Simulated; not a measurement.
# I2S4Cu2, r2SCAN: a self-consistent calculation at fixed positions

Program: an electronic-structure code (development build), plane waves with its own PAW datasets. The cell is a known structure type with other elements put in, at an estimated volume. It was generated, and needn't be a real material.

## Input

Lengths are in Å, energies in eV and positions fractional. Keys for the starting density, mixing and convergence are left out.

```yaml
crystal:
  lattice:
    - [0.0, 5.81305838, 0.0]
    - [5.81305838, 0.0, 0.0]
    - [2.90652968, 2.90652968, -5.81877749]
  atoms:
    - { symbol: I, position: [0.5, 0.5, 0.0] }
    - { symbol: I, position: [0.25, 0.75, 0.5] }
    - { symbol: S, position: [0.375, 0.315, 0.75] }
    - { symbol: S, position: [0.685, 0.125, 0.25] }
    - { symbol: S, position: [0.875, 0.935, 0.75] }
    - { symbol: S, position: [0.065, 0.625, 0.25] }
    - { symbol: Cu, position: [0.0, 0.0, 0.0] }
    - { symbol: Cu, position: [0.75, 0.25, 0.5] }
kpoints:
  mp_grid: { grid: [4, 4, 3], shift: [0.5, 0.5, 0.5] }
magnetization:
  spin_polarized: true
scf:
  occupations: { method: gaussian, width: 0.1006 }
hamiltonian:
  pseudopotentials: { kind: paw }
  xc: r2scan
basis:
  ecutwfc: 500
```

## Result

- Free energy: -31937.6014 eV per cell, -3992.2002 eV per atom (its zero depends on the PAW datasets)
- Energy extrapolated to zero smearing: -31937.5796 eV per cell
- Valence electrons: 96
- k-points at the start of the run: 16
- Spin: collinear, with every site's spin moment under 0.01 μB

Electrons near each atom are the smooth valence density's integral over a sphere (radii in Å: I 1.40, S 1.32, Cu 1.40). The spheres may overlap, only waves up to 11 Å⁻¹ are summed, and the values aren't ionic charges.

| Atom | Electrons |
|---|---|
| I 1 | 14.88 |
| I 2 | 14.88 |
| S 3 | 5.22 |
| S 4 | 5.22 |
| S 5 | 5.22 |
| S 6 | 5.22 |
| Cu 7 | 18.58 |
| Cu 8 | 18.58 |

Long-wave Fourier components of the smooth valence density, as its integral over the cell times exp(-iG·r), in electrons:

| h k l | d, Å | Re | Im |
|---|---|---|---|
| 0 1 1 | 5.200 | 5.70 | 5.70 |
| 1 0 1 | 5.200 | 5.70 | -5.70 |
| 0 1 0 | 5.200 | 5.69 | -5.70 |
| 1 0 0 | 5.200 | 5.70 | 5.69 |
| 1 1 0 | 3.357 | 52.3 | 11.4 |
| 1 1 2 | 3.357 | 52.3 | -11.4 |
| 1 -1 1 | 3.357 | 52.3 | 11.4 |
| 1 -1 -1 | 3.357 | 52.3 | -11.4 |
| 0 1 2 | 3.227 | 2.90 | -2.90 |
| 0 1 -1 | 3.227 | 2.90 | 2.90 |
| 1 0 2 | 3.227 | 2.90 | 2.90 |
| 1 0 -1 | 3.227 | 2.90 | -2.90 |
| 0 0 2 | 2.909 | 38.5 | 0.01 |
| 0 2 1 | 2.906 | 39.8 | 0.00 |

This state isn't known to be the ground state.
